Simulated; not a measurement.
# Au, r2SCAN: a self-consistent calculation at fixed positions

Program: an electronic-structure code (development build), plane waves with its own PAW datasets. The cell is a known structure type with other elements put in, at an estimated volume. It was generated, and needn't be a real material.

## Input

Lengths are in Å, energies in eV and positions fractional. Keys for the starting density, mixing and convergence are left out.

```yaml
crystal:
  lattice:
    - [0.0, 2.073507, 2.073507]
    - [2.073507, 0.0, 2.073507]
    - [2.073507, 2.073507, 0.0]
  atoms:
    - { symbol: Au, position: [0.0, 0.0, 0.0] }
kpoints:
  mp_grid: { grid: [7, 7, 7], shift: [0.0, 0.0, 0.0] }
magnetization:
  spin_polarized: false
scf:
  occupations: { method: methfessel_paxton, width: 0.206 }
  lower_state_search: "off"
hamiltonian:
  pseudopotentials: { kind: paw }
  xc: r2scan
basis:
  ecutwfc: 500
```

## Result

- Free energy: -13163.5619 eV per cell, -13163.5619 eV per atom (its zero depends on the PAW datasets)
- Energy extrapolated to zero smearing: -13163.5617 eV per cell
- Valence electrons: 19
- k-points at the start of the run: 20
- Spin: not polarised

Electrons near each atom are the smooth valence density's integral over a sphere (radii in Å: Au 1.40). The spheres may overlap, only waves up to 11 Å⁻¹ are summed, and the values aren't ionic charges.

| Atom | Electrons |
|---|---|
| Au 1 | 17.84 |

Long-wave Fourier components of the smooth valence density, as its integral over the cell times exp(-iG·r), in electrons:

| h k l | d, Å | Re | Im |
|---|---|---|---|
| 0 0 1 | 2.394 | 9.23 | 0.00 |
| 0 1 0 | 2.394 | 9.23 | 0.00 |
| 1 0 0 | 2.394 | 9.23 | 0.00 |
| 1 1 1 | 2.394 | 9.23 | 0.00 |
| 0 1 1 | 2.074 | 7.52 | 0.00 |
| 1 0 1 | 2.074 | 7.52 | 0.00 |
| 1 1 0 | 2.074 | 7.52 | 0.00 |
| 0 1 -1 | 1.466 | 3.56 | 0.00 |
| 1 0 -1 | 1.466 | 3.56 | 0.00 |
| 1 1 2 | 1.466 | 3.56 | 0.00 |
| 1 2 1 | 1.466 | 3.56 | 0.00 |
| 1 -1 0 | 1.466 | 3.56 | 0.00 |
| 2 1 1 | 1.466 | 3.56 | 0.00 |
| 0 1 2 | 1.250 | 2.03 | 0.00 |

This state isn't known to be the ground state.
